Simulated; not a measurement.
# S8Zn2Sc4, a composed functional: a self-consistent calculation at fixed positions

Program: an electronic-structure code (development build), plane waves with its own PAW datasets. The cell is a known structure type with other elements put in, at an estimated volume. It was generated, and needn't be a real material.

## Input

Lengths are in Å, energies in eV and positions fractional. Keys for the starting density, mixing and convergence are left out.

```yaml
crystal:
  lattice:
    - [0.0, 5.366095, 5.366095]
    - [5.366095, 0.0, 5.366095]
    - [5.366095, 5.366095, 0.0]
  atoms:
    - { symbol: S, position: [0.383, 0.383, 0.383] }
    - { symbol: S, position: [0.399, 0.867, 0.867] }
    - { symbol: S, position: [0.383, 0.383, 0.851] }
    - { symbol: S, position: [0.867, 0.399, 0.867] }
    - { symbol: S, position: [0.851, 0.383, 0.383] }
    - { symbol: S, position: [0.867, 0.867, 0.867] }
    - { symbol: S, position: [0.383, 0.851, 0.383] }
    - { symbol: S, position: [0.867, 0.867, 0.399] }
    - { symbol: Zn, position: [0.0, 0.0, 0.0] }
    - { symbol: Zn, position: [0.25, 0.25, 0.25] }
    - { symbol: Sc, position: [0.625, 0.625, 0.625] }
    - { symbol: Sc, position: [0.125, 0.625, 0.625] }
    - { symbol: Sc, position: [0.625, 0.625, 0.125] }
    - { symbol: Sc, position: [0.625, 0.125, 0.625] }
kpoints:
  mp_grid: { grid: [3, 3, 3], shift: [0.0, 0.0, 0.0] }
magnetization:
  spin_polarized: false
scf:
  occupations: { method: fermi_dirac, width: 0.0137 }
  lower_state_search: "off"
hamiltonian:
  pseudopotentials: { kind: paw }
  xc: { exchange: r2scan, correlation: pbesol }
basis:
  ecutwfc: 500
```

## Result

- Free energy: -22532.9660 eV per cell, -1609.4976 eV per atom (its zero depends on the PAW datasets)
- Energy extrapolated to zero smearing: -22532.9660 eV per cell
- Valence electrons: 116
- k-points at the start of the run: 4
- Spin: not polarised

Electrons near each atom are the smooth valence density's integral over a sphere (radii in Å: S 1.32, Zn 1.40, Sc 1.40). The spheres may overlap, only waves up to 11 Å⁻¹ are summed, and the values aren't ionic charges.

| Atom | Electrons |
|---|---|
| S 1 | 5.44 |
| S 2 | 5.44 |
| S 3 | 5.44 |
| S 4 | 5.44 |
| S 5 | 5.44 |
| S 6 | 5.44 |
| S 7 | 5.44 |
| S 8 | 5.44 |
| Zn 9 | 11.00 |
| Zn 10 | 11.00 |
| Sc 11 | 9.45 |
| Sc 12 | 9.45 |
| Sc 13 | 9.45 |
| Sc 14 | 9.45 |

Long-wave Fourier components of the smooth valence density, as its integral over the cell times exp(-iG·r), in electrons:

| h k l | d, Å | Re | Im |
|---|---|---|---|
| 0 0 1 | 6.196 | -4.45 | 4.45 |
| 0 1 0 | 6.196 | -4.45 | 4.45 |
| 1 0 0 | 6.196 | -4.45 | 4.45 |
| 1 1 1 | 6.196 | -4.45 | -4.45 |
| 0 1 -1 | 3.794 | 18.8 | 0.00 |
| 1 0 -1 | 3.794 | 18.8 | 0.00 |
| 1 1 2 | 3.794 | 18.8 | 0.00 |
| 1 2 1 | 3.794 | 18.8 | 0.00 |
| 1 -1 0 | 3.794 | 18.8 | 0.00 |
| 2 1 1 | 3.794 | 18.8 | 0.00 |
| 0 1 2 | 3.236 | 17.6 | 17.6 |
| 0 2 1 | 3.236 | 17.6 | 17.6 |
| 1 0 2 | 3.236 | 17.6 | 17.6 |
| 1 1 -1 | 3.236 | 17.6 | -17.6 |

This state isn't known to be the ground state.
